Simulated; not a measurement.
# Ge4Fe4Dy2, PBE: a self-consistent calculation at fixed positions

Program: an electronic-structure code (development build), plane waves with its own PAW datasets. The cell matches entry 1525172 of the Crystallography Open Database, at 1.044 times its volume per atom.

## Input

Lengths are in Å, energies in eV and positions fractional. Keys for the starting density, mixing and convergence are left out.

```yaml
crystal:
  lattice:
    - [-2.00732764, 2.00732764, 5.30062333]
    - [2.00732764, -2.00732764, 5.30062333]
    - [4.01465528, 4.01465528, -10.60124666]
  atoms:
    - { symbol: Ge, position: [0.38, 0.38, 0.0] }
    - { symbol: Ge, position: [0.38, 0.38, 0.5] }
    - { symbol: Ge, position: [0.62, 0.62, 0.0] }
    - { symbol: Ge, position: [0.62, 0.62, 0.5] }
    - { symbol: Fe, position: [0.75, 0.25, 0.25] }
    - { symbol: Fe, position: [0.75, 0.25, 0.75] }
    - { symbol: Fe, position: [0.25, 0.75, 0.25] }
    - { symbol: Fe, position: [0.25, 0.75, 0.75] }
    - { symbol: Dy, position: [0.0, 0.0, 0.0] }
    - { symbol: Dy, position: [0.0, 0.0, 0.5] }
kpoints:
  mp_grid: { grid: [5, 5, 3], shift: [0.0, 0.0, 0.5] }
magnetization:
  spin_polarized: true
scf:
  occupations: { method: fermi_dirac }
hamiltonian:
  pseudopotentials: { kind: paw }
  xc: pbe
basis:
  ecutwfc: 420
```

## Result

- Free energy: -56316.9890 eV per cell, -5631.6989 eV per atom (its zero depends on the PAW datasets)
- Energy extrapolated to zero smearing: -56316.7024 eV per cell
- Valence electrons: 160
- k-points at the start of the run: 38 (the crystal's symmetry wasn't imposed)
- Spin: collinear
- Total spin moment of the cell: about 17.3 μB

Electrons near each atom are the smooth valence density's integral over a sphere (radii in Å: Ge 1.40, Fe 1.40, Dy 1.40). The spheres may overlap, only waves up to 11 Å⁻¹ are summed, and the values aren't ionic charges. The spin moments are the program's own, from other spheres that don't overlap.

| Atom | Electrons | Spin moment, μB |
|---|---|---|
| Ge 1 | 13.35 | -0.06 |
| Ge 2 | 13.35 | -0.06 |
| Ge 3 | 13.35 | -0.06 |
| Ge 4 | 13.35 | -0.06 |
| Fe 5 | 15.74 | 2.04 |
| Fe 6 | 15.74 | 2.04 |
| Fe 7 | 15.74 | 2.04 |
| Fe 8 | 15.74 | 2.04 |
| Dy 9 | 17.83 | 4.68 |
| Dy 10 | 17.83 | 4.67 |

Long-wave Fourier components of the smooth valence density, as its integral over the cell times exp(-iG·r), in electrons:

| h k l | d, Å | Re | Im |
|---|---|---|---|
| 1 1 -2 | 5.301 | -20.4 | 0.00 |
| 0 1 0 | 3.755 | -2.70 | 0.00 |
| 0 1 -2 | 3.755 | -2.70 | 0.00 |
| 1 0 0 | 3.755 | -2.70 | 0.00 |
| 1 0 -2 | 3.755 | -2.70 | 0.00 |
| 0 0 2 | 2.839 | 17.3 | 0.00 |
| 1 -1 0 | 2.839 | 17.3 | 0.00 |
| 1 2 -4 | 2.653 | 45.7 | 0.00 |
| 1 2 -2 | 2.653 | 45.7 | 0.00 |
| 2 1 -2 | 2.653 | 45.7 | 0.00 |
| 2 1 -4 | 2.653 | 45.7 | 0.00 |
| 2 2 -4 | 2.650 | 29.2 | 0.00 |
| 0 2 -2 | 2.502 | 64.4 | 0.00 |
| 1 1 0 | 2.502 | 64.4 | 0.00 |

This state isn't known to be the ground state. An open f shell has many self-consistent states, and a run often ends in a higher one.
